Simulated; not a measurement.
# S8EuMo6, a composed functional: a self-consistent calculation at fixed positions

Program: an electronic-structure code (development build), plane waves with its own PAW datasets. The cell is strained, with displaced atoms. It was generated, and needn't be a real material.

## Input

Lengths are in Å, energies in eV and positions fractional. Keys for the starting density, mixing and convergence are left out.

```yaml
crystal:
  lattice:
    - [6.783107, 0.142559, 0.011449]
    - [0.269086, 6.905257, -0.131189]
    - [0.140607, -0.002299, 6.712953]
  atoms:
    - { symbol: S, position: [0.238658, 0.232316, 0.270161] }
    - { symbol: S, position: [0.762645, 0.750442, 0.743426] }
    - { symbol: Eu, position: [0.994906, 0.004477, 0.003818] }
    - { symbol: S, position: [0.368166, 0.118001, 0.734121] }
    - { symbol: S, position: [0.742432, 0.377258, 0.142767] }
    - { symbol: S, position: [0.104964, 0.736993, 0.375707] }
    - { symbol: S, position: [0.626702, 0.879205, 0.25208] }
    - { symbol: S, position: [0.270886, 0.613203, 0.877503] }
    - { symbol: S, position: [0.870386, 0.255009, 0.617483] }
    - { symbol: Mo, position: [0.232573, 0.410617, 0.564129] }
    - { symbol: Mo, position: [0.555761, 0.247068, 0.417871] }
    - { symbol: Mo, position: [0.421376, 0.560767, 0.221917] }
    - { symbol: Mo, position: [0.76811, 0.58348, 0.431115] }
    - { symbol: Mo, position: [0.438841, 0.768894, 0.595841] }
    - { symbol: Mo, position: [0.587019, 0.42954, 0.772079] }
kpoints:
  mp_grid: { grid: [3, 3, 3], shift: [0.0, 0.5, 0.5] }
magnetization:
  spin_polarized: false
scf:
  occupations: { method: fermi_dirac, width: 0.0548 }
  lower_state_search: "off"
hamiltonian:
  pseudopotentials: { kind: paw }
  xc: { exchange: { rpbe: 0.27, slater: 0.73 }, correlation: pbe }
basis:
  ecutwfc: 420
```

## Result

- Free energy: -44558.5934 eV per cell, -2970.5729 eV per atom (its zero depends on the PAW datasets)
- Energy extrapolated to zero smearing: -44558.3266 eV per cell
- Valence electrons: 149
- k-points at the start of the run: 14
- Spin: not polarised

Electrons near each atom are the smooth valence density's integral over a sphere (radii in Å: S 1.32, Eu 1.40, Mo 1.40). The spheres may overlap, only waves up to 11 Å⁻¹ are summed, and the values aren't ionic charges.

| Atom | Electrons |
|---|---|
| S 1 | 5.45 |
| S 2 | 5.40 |
| Eu 3 | 14.57 |
| S 4 | 5.31 |
| S 5 | 5.46 |
| S 6 | 5.24 |
| S 7 | 5.22 |
| S 8 | 5.40 |
| S 9 | 5.34 |
| Mo 10 | 12.79 |
| Mo 11 | 12.87 |
| Mo 12 | 12.63 |
| Mo 13 | 12.80 |
| Mo 14 | 12.63 |
| Mo 15 | 12.70 |

Long-wave Fourier components of the smooth valence density, as its integral over the cell times exp(-iG·r), in electrons:

| h k l | d, Å | Re | Im |
|---|---|---|---|
| 0 1 0 | 6.898 | -27.3 | -1.70 |
| 1 0 0 | 6.771 | -26.4 | 1.17 |
| 0 0 1 | 6.711 | -26.6 | -0.32 |
| 1 1 0 | 4.985 | 22.6 | -0.44 |
| 0 1 -1 | 4.859 | 20.9 | 0.85 |
| 1 0 1 | 4.824 | 22.4 | -0.96 |
| 0 1 1 | 4.763 | 21.7 | 2.27 |
| 1 0 -1 | 4.711 | 17.8 | 1.63 |
| 1 -1 0 | 4.692 | 22.9 | -1.20 |
| 1 1 1 | 4.008 | 27.1 | -0.23 |
| 1 1 -1 | 3.996 | 16.3 | 0.10 |
| 1 -1 1 | 3.901 | 11.3 | 1.26 |
| 1 -1 -1 | 3.793 | 13.9 | 4.21 |
| 0 2 0 | 3.449 | 1.93 | 1.24 |

This state isn't known to be the ground state.
